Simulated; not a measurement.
# La4Tl8, r2SCAN: a self-consistent calculation at fixed positions

Program: an electronic-structure code (development build), plane waves with its own PAW datasets. The cell is disordered. It was generated, and needn't be a real material.

## Input

Lengths are in Å, energies in eV and positions fractional. Keys for the starting density, mixing and convergence are left out.

```yaml
crystal:
  lattice:
    - [7.432497, -0.61604, 0.410039]
    - [-0.103111, 8.065786, -2.021493]
    - [1.535721, -0.461595, 6.755527]
  atoms:
    - { symbol: La, position: [0.566044, 0.943458, 0.781498] }
    - { symbol: La, position: [0.223212, 0.996012, 0.294591] }
    - { symbol: La, position: [0.430501, 0.338434, 0.646036] }
    - { symbol: La, position: [0.122517, 0.423826, 0.300287] }
    - { symbol: Tl, position: [0.52558, 0.69335, 0.325299] }
    - { symbol: Tl, position: [0.987663, 0.794007, 0.626075] }
    - { symbol: Tl, position: [0.81457, 0.941842, 0.142691] }
    - { symbol: Tl, position: [0.142264, 0.085369, 0.89192] }
    - { symbol: Tl, position: [0.708378, 0.616145, 0.877594] }
    - { symbol: Tl, position: [0.570796, 0.340014, 0.071203] }
    - { symbol: Tl, position: [0.192056, 0.691509, 0.870658] }
    - { symbol: Tl, position: [0.971069, 0.37855, 0.876953] }
kpoints:
  mp_grid: { grid: [3, 3, 3], shift: [0.5, 0.5, 0.5] }
magnetization:
  spin_polarized: false
scf:
  occupations: { method: fermi_dirac }
  lower_state_search: "off"
hamiltonian:
  pseudopotentials: { kind: paw }
  xc: r2scan
basis:
  ecutwfc: 500
```

## Result

- Free energy: -116728.0576 eV per cell, -9727.3381 eV per atom (its zero depends on the PAW datasets)
- Energy extrapolated to zero smearing: -116727.8971 eV per cell
- Valence electrons: 148
- k-points at the start of the run: 14
- Spin: not polarised

Electrons near each atom are the smooth valence density's integral over a sphere (radii in Å: La 1.40, Tl 1.40). The spheres may overlap, only waves up to 11 Å⁻¹ are summed, and the values aren't ionic charges.

| Atom | Electrons |
|---|---|
| La 1 | 8.18 |
| La 2 | 8.18 |
| La 3 | 8.17 |
| La 4 | 8.14 |
| Tl 5 | 11.35 |
| Tl 6 | 11.45 |
| Tl 7 | 11.34 |
| Tl 8 | 11.47 |
| Tl 9 | 11.47 |
| Tl 10 | 11.42 |
| Tl 11 | 11.41 |
| Tl 12 | 11.41 |

Long-wave Fourier components of the smooth valence density, as its integral over the cell times exp(-iG·r), in electrons:

| h k l | d, Å | Re | Im |
|---|---|---|---|
| 0 1 0 | 7.921 | -2.71 | 12.6 |
| 1 0 0 | 7.171 | 5.57 | -3.52 |
| 0 0 1 | 6.387 | 28.0 | 14.0 |
| 0 1 -1 | 5.862 | 1.53 | -4.65 |
| 1 0 1 | 5.540 | 6.84 | 21.6 |
| 1 -1 0 | 5.378 | 16.4 | -6.37 |
| 1 1 0 | 5.256 | -0.61 | -2.43 |
| 1 -1 1 | 5.244 | 12.9 | -10.1 |
| 0 1 1 | 4.393 | -5.18 | -13.5 |
| 1 0 -1 | 4.251 | 2.25 | -1.86 |
| 1 1 1 | 4.059 | 1.98 | -14.2 |
| 1 1 -1 | 4.058 | 5.83 | -2.72 |
| 0 2 0 | 3.961 | -1.62 | 13.0 |
| 0 2 -1 | 3.905 | 2.84 | 6.58 |

This state isn't known to be the ground state.
